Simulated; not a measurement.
# Ni2Ag2O4, PBE: a self-consistent calculation at fixed positions

Program: an electronic-structure code (development build), plane waves with its own PAW datasets. The cell matches entry 1509486 of the Crystallography Open Database, at 1.046 times its volume per atom.

## Input

Lengths are in Å, energies in eV and positions fractional. Keys for the starting density, mixing and convergence are left out.

```yaml
crystal:
  lattice:
    - [0.0, 1.72242924, 12.43134605]
    - [2.98332166, 0.0, 0.0]
    - [0.0, -1.72241909, 6.21567302]
  atoms:
    - { symbol: Ni, position: [0.0, 0.5, 0.5], spin: 2.0 }
    - { symbol: Ni, position: [0.5, 0.0, 0.5], spin: -2.0 }
    - { symbol: Ag, position: [0.0, 0.0, 0.0] }
    - { symbol: Ag, position: [0.5, 0.5, 0.0] }
    - { symbol: O, position: [0.1155, 0.0, 0.1155] }
    - { symbol: O, position: [0.6155, 0.5, 0.1155] }
    - { symbol: O, position: [0.3845, 0.5, 0.8845] }
    - { symbol: O, position: [0.8845, 0.0, 0.8845] }
kpoints:
  mp_grid: { grid: [4, 6, 7], shift: [0.0, 0.0, 0.0] }
magnetization:
  spin_polarized: true
scf:
  occupations: { method: fermi_dirac }
hamiltonian:
  pseudopotentials: { kind: paw }
  xc: pbe
basis:
  ecutwfc: 420
```

## Result

- Free energy: -29125.0618 eV per cell, -3640.6327 eV per atom (its zero depends on the PAW datasets)
- Energy extrapolated to zero smearing: -29124.9871 eV per cell
- Valence electrons: 98
- k-points at the start of the run: 60
- Spin: collinear
- Total spin moment of the cell: about 0.0 μB

Electrons near each atom are the smooth valence density's integral over a sphere (radii in Å: Ni 1.38, Ag 1.40, O 0.95). The spheres may overlap, only waves up to 11 Å⁻¹ are summed, and the values aren't ionic charges. The spin moments are the program's own, from other spheres that don't overlap.

| Atom | Electrons | Spin moment, μB |
|---|---|---|
| Ni 1 | 18.27 | 0.66 |
| Ni 2 | 18.27 | -0.66 |
| Ag 3 | 18.03 | 0.00 |
| Ag 4 | 18.03 | 0.00 |
| O 5 | 5.60 | 0.02 |
| O 6 | 5.60 | -0.02 |
| O 7 | 5.60 | -0.02 |
| O 8 | 5.60 | 0.02 |

Long-wave Fourier components of the smooth valence density, as its integral over the cell times exp(-iG·r), in electrons:

| h k l | d, Å | Re | Im |
|---|---|---|---|
| 2 0 1 | 6.216 | -11.9 | 0.00 |
| 4 0 2 | 3.108 | 46.9 | 0.00 |
| 0 0 1 | 2.559 | 9.01 | 0.00 |
| 1 1 0 | 2.559 | 9.01 | 0.00 |
| 1 -1 0 | 2.559 | 9.01 | 0.00 |
| 2 0 0 | 2.490 | 47.7 | 0.00 |
| 1 1 1 | 2.490 | 47.7 | 0.00 |
| 1 -1 1 | 2.490 | 47.7 | 0.00 |
| 3 1 1 | 2.260 | 29.0 | 0.00 |
| 3 -1 1 | 2.260 | 29.0 | 0.00 |
| 2 0 2 | 2.260 | 29.0 | 0.00 |
| 4 0 1 | 2.124 | -15.1 | 0.00 |
| 3 1 2 | 2.124 | -15.1 | 0.00 |
| 3 -1 2 | 2.124 | -15.1 | 0.00 |

This state isn't known to be the ground state.
